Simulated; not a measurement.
# AgF11PdDy2, PBE: a self-consistent calculation at fixed positions

Program: an electronic-structure code (development build), plane waves with its own PAW datasets. The cell is a known structure type with other elements put in, then strained and with its atoms displaced. It was generated, and needn't be a real material.

## Input

Lengths are in Å, energies in eV and positions fractional. Keys for the starting density, mixing and convergence are left out.

```yaml
crystal:
  lattice:
    - [4.805003, 3.680638, 0.072384]
    - [4.753823, -3.612181, -0.035592]
    - [3.434268, -0.083748, -7.350147]
  atoms:
    - { symbol: Ag, position: [0.016051, 0.0104, 0.993577] }
    - { symbol: F, position: [0.242701, 0.793112, 0.705207] }
    - { symbol: F, position: [0.22651, 0.75981, 0.304271] }
    - { symbol: F, position: [0.776926, 0.217354, 0.296687] }
    - { symbol: F, position: [0.840594, 0.248865, 0.684294] }
    - { symbol: Pd, position: [0.993464, 0.995657, 0.487703] }
    - { symbol: F, position: [0.299093, 0.248519, 0.860826] }
    - { symbol: F, position: [0.705213, 0.729426, 0.103225] }
    - { symbol: F, position: [0.343261, 0.636372, 0.007335] }
    - { symbol: F, position: [0.657834, 0.331142, 0.005802] }
    - { symbol: Dy, position: [0.51091, 0.51097, 0.755387] }
    - { symbol: Dy, position: [0.505751, 0.496201, 0.204627] }
    - { symbol: F, position: [0.287653, 0.220367, 0.358709] }
    - { symbol: F, position: [0.746058, 0.716384, 0.660106] }
    - { symbol: F, position: [0.466002, 0.487968, 0.511306] }
kpoints:
  mp_grid: { grid: [3, 3, 3], shift: [0.0, 0.5, 0.5] }
magnetization:
  spin_polarized: false
scf:
  occupations: { method: fermi_dirac }
  lower_state_search: "off"
hamiltonian:
  pseudopotentials: { kind: paw }
  xc: pbe
basis:
  ecutwfc: 420
```

## Result

- Free energy: -44662.7458 eV per cell, -2977.5164 eV per atom (its zero depends on the PAW datasets)
- Energy extrapolated to zero smearing: -44661.9679 eV per cell
- Valence electrons: 154
- k-points at the start of the run: 14
- Spin: not polarised

Electrons near each atom are the smooth valence density's integral over a sphere (radii in Å: Ag 1.40, F 0.96, Pd 1.40, Dy 1.40). The spheres may overlap, only waves up to 11 Å⁻¹ are summed, and the values aren't ionic charges.

| Atom | Electrons |
|---|---|
| Ag 1 | 17.61 |
| F 2 | 6.67 |
| F 3 | 6.64 |
| F 4 | 6.66 |
| F 5 | 6.62 |
| Pd 6 | 16.58 |
| F 7 | 6.67 |
| F 8 | 6.74 |
| F 9 | 6.77 |
| F 10 | 6.75 |
| Dy 11 | 18.35 |
| Dy 12 | 18.61 |
| F 13 | 6.62 |
| F 14 | 6.72 |
| F 15 | 6.68 |

Long-wave Fourier components of the smooth valence density, as its integral over the cell times exp(-iG·r), in electrons:

| h k l | d, Å | Re | Im |
|---|---|---|---|
| 0 0 1 | 7.361 | 6.46 | 1.51 |
| 1 0 0 | 5.652 | -15.1 | -1.57 |
| 0 1 0 | 5.512 | -13.1 | -1.48 |
| 0 1 1 | 5.191 | -9.41 | -2.39 |
| 1 0 1 | 5.150 | -9.56 | 1.75 |
| 1 1 1 | 4.698 | 9.24 | -5.72 |
| 1 1 0 | 4.337 | 77.9 | -6.61 |
| 1 0 -1 | 4.022 | -6.99 | -0.06 |
| 0 1 -1 | 3.904 | -3.30 | 2.93 |
| 0 0 2 | 3.680 | -3.11 | -5.33 |
| 1 1 2 | 3.667 | -4.97 | -0.28 |
| 1 -1 0 | 3.645 | 57.6 | -2.05 |
| 0 1 2 | 3.576 | 57.3 | 12.5 |
| 1 0 2 | 3.514 | 58.6 | 7.21 |

This state isn't known to be the ground state.
